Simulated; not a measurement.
# Al2B2O6, LDA: a self-consistent calculation at fixed positions

Program: an electronic-structure code (development build), plane waves with its own PAW datasets. The cell is strained, with displaced atoms. It was generated, and needn't be a real material.

## Input

Lengths are in Å, energies in eV and positions fractional. Keys for the starting density, mixing and convergence are left out.

```yaml
crystal:
  lattice:
    - [4.558431, 0.002784, -0.102238]
    - [-2.276804, 3.869481, 0.042587]
    - [-2.383349, 1.278787, 4.646073]
  atoms:
    - { symbol: Al, position: [0.968193, 0.968054, 0.99491] }
    - { symbol: Al, position: [0.522165, 0.538598, 0.483928] }
    - { symbol: B, position: [0.279173, 0.751649, 0.738489] }
    - { symbol: B, position: [0.736235, 0.272044, 0.233631] }
    - { symbol: O, position: [0.958004, 0.746451, 0.754797] }
    - { symbol: O, position: [0.263251, 0.416851, 0.765612] }
    - { symbol: O, position: [0.542358, 0.060126, 0.761701] }
    - { symbol: O, position: [0.031484, 0.243082, 0.24443] }
    - { symbol: O, position: [0.712123, 0.543133, 0.215131] }
    - { symbol: O, position: [0.424366, 0.958024, 0.196959] }
kpoints:
  mp_grid: { grid: [5, 5, 4], shift: [0.5, 0.5, 0.0] }
magnetization:
  spin_polarized: false
scf:
  occupations: { method: fermi_dirac, width: 0.1057 }
  lower_state_search: "off"
hamiltonian:
  pseudopotentials: { kind: paw }
  xc: lda
basis:
  ecutwfc: 420
```

## Result

- Free energy: -4667.9052 eV per cell, -466.7905 eV per atom (its zero depends on the PAW datasets)
- Energy extrapolated to zero smearing: -4667.9052 eV per cell
- Valence electrons: 48
- k-points at the start of the run: 51
- Spin: not polarised

Electrons near each atom are the smooth valence density's integral over a sphere (radii in Å: Al 1.40, B 1.15, O 0.95). The spheres may overlap, only waves up to 11 Å⁻¹ are summed, and the values aren't ionic charges.

| Atom | Electrons |
|---|---|
| Al 1 | 3.62 |
| Al 2 | 3.02 |
| B 3 | 5.11 |
| B 4 | 5.85 |
| O 5 | 5.88 |
| O 6 | 5.87 |
| O 7 | 5.99 |
| O 8 | 5.89 |
| O 9 | 6.10 |
| O 10 | 5.94 |

Long-wave Fourier components of the smooth valence density, as its integral over the cell times exp(-iG·r), in electrons:

| h k l | d, Å | Re | Im |
|---|---|---|---|
| 0 0 1 | 4.594 | 4.29 | 0.31 |
| 1 -1 -1 | 3.811 | -1.49 | -1.17 |
| 1 0 0 | 3.737 | -1.49 | -0.48 |
| 0 1 0 | 3.731 | 0.27 | -1.32 |
| 1 0 -1 | 3.474 | -6.98 | 0.20 |
| 0 1 1 | 3.369 | -4.07 | 0.45 |
| 1 -1 0 | 3.357 | -3.49 | -1.77 |
| 1 -1 -2 | 2.638 | 5.54 | -0.67 |
| 0 1 -1 | 2.579 | 4.96 | -0.19 |
| 1 0 1 | 2.539 | 3.69 | 0.09 |
| 1 0 -2 | 2.301 | -0.71 | -1.34 |
| 0 0 2 | 2.297 | -22.0 | -2.86 |
| 2 -1 -1 | 2.277 | -10.3 | -0.42 |
| 1 1 0 | 2.246 | -7.34 | -0.94 |

This state isn't known to be the ground state.
